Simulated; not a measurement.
# Ru2Sn8Mg2, PBE: a self-consistent calculation at fixed positions

Program: an electronic-structure code (development build), plane waves with its own PAW datasets. The cell is strained, with displaced atoms. It was generated, and needn't be a real material.

## Input

Lengths are in Å, energies in eV and positions fractional. Keys for the starting density, mixing and convergence are left out.

```yaml
crystal:
  lattice:
    - [0.000739, 6.62445, 0.000163]
    - [6.563997, 0.000739, 0.011494]
    - [3.272844, 3.312459, -5.402306]
  atoms:
    - { symbol: Ru, position: [0.246043, 0.283595, 0.482791] }
    - { symbol: Ru, position: [0.76552, 0.751692, 0.47939] }
    - { symbol: Sn, position: [0.738064, 0.54329, 0.238219] }
    - { symbol: Sn, position: [0.51807, 0.051273, 0.274246] }
    - { symbol: Sn, position: [0.01144, 0.201901, 0.269157] }
    - { symbol: Sn, position: [0.242642, 0.695165, 0.262173] }
    - { symbol: Sn, position: [0.770748, 0.294065, 0.714733] }
    - { symbol: Sn, position: [0.977042, 0.797768, 0.715402] }
    - { symbol: Sn, position: [0.495119, 0.013997, 0.708273] }
    - { symbol: Sn, position: [0.281275, 0.511423, 0.733653] }
    - { symbol: Mg, position: [0.986195, 0.987117, 0.025218] }
    - { symbol: Mg, position: [0.50382, 0.500718, 0.005314] }
kpoints:
  mp_grid: { grid: [3, 3, 4], shift: [0.5, 0.5, 0.5] }
magnetization:
  spin_polarized: false
scf:
  occupations: { method: fermi_dirac }
  lower_state_search: "off"
hamiltonian:
  pseudopotentials: { kind: paw }
  xc: pbe
basis:
  ecutwfc: 420
```

## Result

- Free energy: -63798.1437 eV per cell, -5316.5120 eV per atom (its zero depends on the PAW datasets)
- Energy extrapolated to zero smearing: -63798.1079 eV per cell
- Valence electrons: 164
- k-points at the start of the run: 18
- Spin: not polarised

Electrons near each atom are the smooth valence density's integral over a sphere (radii in Å: Ru 1.40, Sn 1.40, Mg 1.40). The spheres may overlap, only waves up to 11 Å⁻¹ are summed, and the values aren't ionic charges.

| Atom | Electrons |
|---|---|
| Ru 1 | 15.36 |
| Ru 2 | 15.34 |
| Sn 3 | 12.46 |
| Sn 4 | 12.42 |
| Sn 5 | 12.46 |
| Sn 6 | 12.50 |
| Sn 7 | 12.46 |
| Sn 8 | 12.44 |
| Sn 9 | 12.43 |
| Sn 10 | 12.37 |
| Mg 11 | 9.31 |
| Mg 12 | 9.34 |

Long-wave Fourier components of the smooth valence density, as its integral over the cell times exp(-iG·r), in electrons:

| h k l | d, Å | Re | Im |
|---|---|---|---|
| 1 0 0 | 5.649 | 0.49 | 2.81 |
| 1 0 1 | 5.649 | -1.47 | -0.76 |
| 0 1 0 | 5.620 | -3.19 | 0.09 |
| 0 1 1 | 5.603 | -1.83 | 1.85 |
| 0 0 1 | 5.408 | -22.1 | -5.67 |
| 1 1 1 | 4.663 | 13.0 | -1.16 |
| 1 -1 0 | 4.662 | 13.3 | 0.72 |
| 1 1 0 | 3.536 | -3.21 | 8.62 |
| 1 -1 1 | 3.535 | 0.97 | -7.50 |
| 1 1 2 | 3.527 | -7.57 | -8.12 |
| 1 -1 -1 | 3.527 | -3.53 | 3.71 |
| 2 0 1 | 3.312 | 18.3 | 0.01 |
| 0 2 1 | 3.282 | 9.41 | -0.35 |
| 1 0 -1 | 3.167 | -0.64 | 2.34 |

This state isn't known to be the ground state.
